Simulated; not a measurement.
# Pd3Gd, r2SCANh: a self-consistent calculation at fixed positions

Program: an electronic-structure code (development build), plane waves with its own PAW datasets. The cell matches entry 1522422 of the Crystallography Open Database, at 1.018 times its volume per atom.

## Input

Lengths are in Å, energies in eV and positions fractional. Keys for the starting density, mixing and convergence are left out.

```yaml
crystal:
  lattice:
    - [4.10470073, 0.0, 0.0]
    - [0.0, 4.10470073, 0.0]
    - [0.0, 0.0, 4.10470073]
  atoms:
    - { symbol: Pd, position: [0.0, 0.5, 0.5], spin: 1.0 }
    - { symbol: Pd, position: [0.5, 0.0, 0.5], spin: 1.0 }
    - { symbol: Pd, position: [0.5, 0.5, 0.0], spin: 1.0 }
    - { symbol: Gd, position: [0.0, 0.0, 0.0], spin: 7.0 }
kpoints:
  mp_grid: { grid: [5, 5, 5], shift: [0, 0, 0] }
magnetization:
  spin_polarized: true
scf:
  occupations: { method: methfessel_paxton, width: 0.0382 }
hamiltonian:
  pseudopotentials: { kind: paw }
  xc: r2scanh
basis:
  ecutwfc: 500
```

## Result

- Free energy: -30304.7810 eV per cell, -7576.1953 eV per atom (its zero depends on the PAW datasets)
- Energy extrapolated to zero smearing: -30304.7808 eV per cell
- Valence electrons: 72
- k-points at the start of the run: 10
- Spin: collinear
- Total spin moment of the cell: about 7.3 μB

Electrons near each atom are the smooth valence density's integral over a sphere (radii in Å: Pd 1.40, Gd 1.40). The spheres may overlap, only waves up to 11 Å⁻¹ are summed, and the values aren't ionic charges. The spin moments are the program's own, from other spheres that don't overlap.

| Atom | Electrons | Spin moment, μB |
|---|---|---|
| Pd 1 | 17.41 | 0.00 |
| Pd 2 | 17.41 | 0.00 |
| Pd 3 | 17.41 | 0.00 |
| Gd 4 | 15.84 | 7.08 |

Long-wave Fourier components of the smooth valence density, as its integral over the cell times exp(-iG·r), in electrons:

| h k l | d, Å | Re | Im |
|---|---|---|---|
| 0 0 1 | 4.105 | -1.27 | 0.00 |
| 0 1 0 | 4.105 | -1.27 | 0.00 |
| 1 0 0 | 4.105 | -1.27 | 0.00 |
| 0 1 1 | 2.902 | -1.30 | 0.00 |
| 0 1 -1 | 2.902 | -1.30 | 0.00 |
| 1 0 1 | 2.902 | -1.30 | 0.00 |
| 1 0 -1 | 2.902 | -1.30 | 0.00 |
| 1 1 0 | 2.902 | -1.30 | 0.00 |
| 1 -1 0 | 2.902 | -1.30 | 0.00 |
| 1 1 1 | 2.370 | 36.0 | 0.00 |
| 1 1 -1 | 2.370 | 36.0 | 0.00 |
| 1 -1 1 | 2.370 | 36.0 | 0.00 |
| 1 -1 -1 | 2.370 | 36.0 | 0.00 |
| 0 0 2 | 2.052 | 29.9 | 0.00 |

This state isn't known to be the ground state.
